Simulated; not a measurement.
# Cl4Be2, a composed functional: a self-consistent calculation at fixed positions

Program: an electronic-structure code (development build), plane waves with its own PAW datasets. The cell is strained, with displaced atoms. It was generated, and needn't be a real material.

## Input

Lengths are in Å, energies in eV and positions fractional. Keys for the starting density, mixing and convergence are left out.

```yaml
crystal:
  lattice:
    - [0.028179, -0.008778, 5.13565]
    - [5.176714, -0.003075, 0.028492]
    - [2.571414, 4.794962, -2.561814]
  atoms:
    - { symbol: Cl, position: [0.11673, 0.102908, 0.214173] }
    - { symbol: Cl, position: [0.89418, 0.919634, 0.768476] }
    - { symbol: Cl, position: [0.421988, 0.307656, 0.785724] }
    - { symbol: Cl, position: [0.628922, 0.671907, 0.232683] }
    - { symbol: Be, position: [0.254918, 0.999474, 0.989191] }
    - { symbol: Be, position: [0.742978, 0.00642, 0.995787] }
kpoints:
  mp_grid: { grid: [4, 4, 4], shift: [0.5, 0.0, 0.0] }
magnetization:
  spin_polarized: false
scf:
  occupations: { method: cold, width: 0.0835 }
  lower_state_search: "off"
hamiltonian:
  pseudopotentials: { kind: paw }
  xc:
    exchange: { pbe: { weight: 1.0, kappa: 0.637, mu: 0.1998 } }
    correlation: lda
basis:
  ecutwfc: 420
```

## Result

- Free energy: -4566.1812 eV per cell, -761.0302 eV per atom (its zero depends on the PAW datasets)
- Energy extrapolated to zero smearing: -4566.1812 eV per cell
- Valence electrons: 32
- k-points at the start of the run: 32
- Spin: not polarised

Electrons near each atom are the smooth valence density's integral over a sphere (radii in Å: Cl 1.28, Be 1.31). The spheres may overlap, only waves up to 11 Å⁻¹ are summed, and the values aren't ionic charges.

| Atom | Electrons |
|---|---|
| Cl 1 | 6.36 |
| Cl 2 | 6.38 |
| Cl 3 | 6.43 |
| Cl 4 | 6.35 |
| Be 5 | 2.79 |
| Be 6 | 3.12 |

Long-wave Fourier components of the smooth valence density, as its integral over the cell times exp(-iG·r), in electrons:

| h k l | d, Å | Re | Im |
|---|---|---|---|
| 0 0 1 | 4.792 | 5.89 | 0.07 |
| 0 1 0 | 4.557 | 6.54 | -0.93 |
| 0 1 1 | 4.552 | 6.62 | 0.17 |
| 1 0 -1 | 4.533 | 0.28 | 0.08 |
| 1 0 0 | 4.520 | -0.28 | 1.07 |
| 1 1 0 | 3.666 | 0.59 | -0.07 |
| 1 -1 -1 | 3.626 | -0.39 | 0.46 |
| 1 1 -1 | 2.916 | 12.9 | -1.28 |
| 1 1 1 | 2.907 | -12.7 | 1.37 |
| 1 -1 -2 | 2.894 | -12.7 | 1.19 |
| 1 -1 0 | 2.889 | 12.3 | -1.07 |
| 0 1 -1 | 2.720 | -1.04 | -1.33 |
| 0 1 2 | 2.717 | -0.99 | -0.35 |
| 1 0 -2 | 2.717 | 0.25 | 0.30 |

This state isn't known to be the ground state.
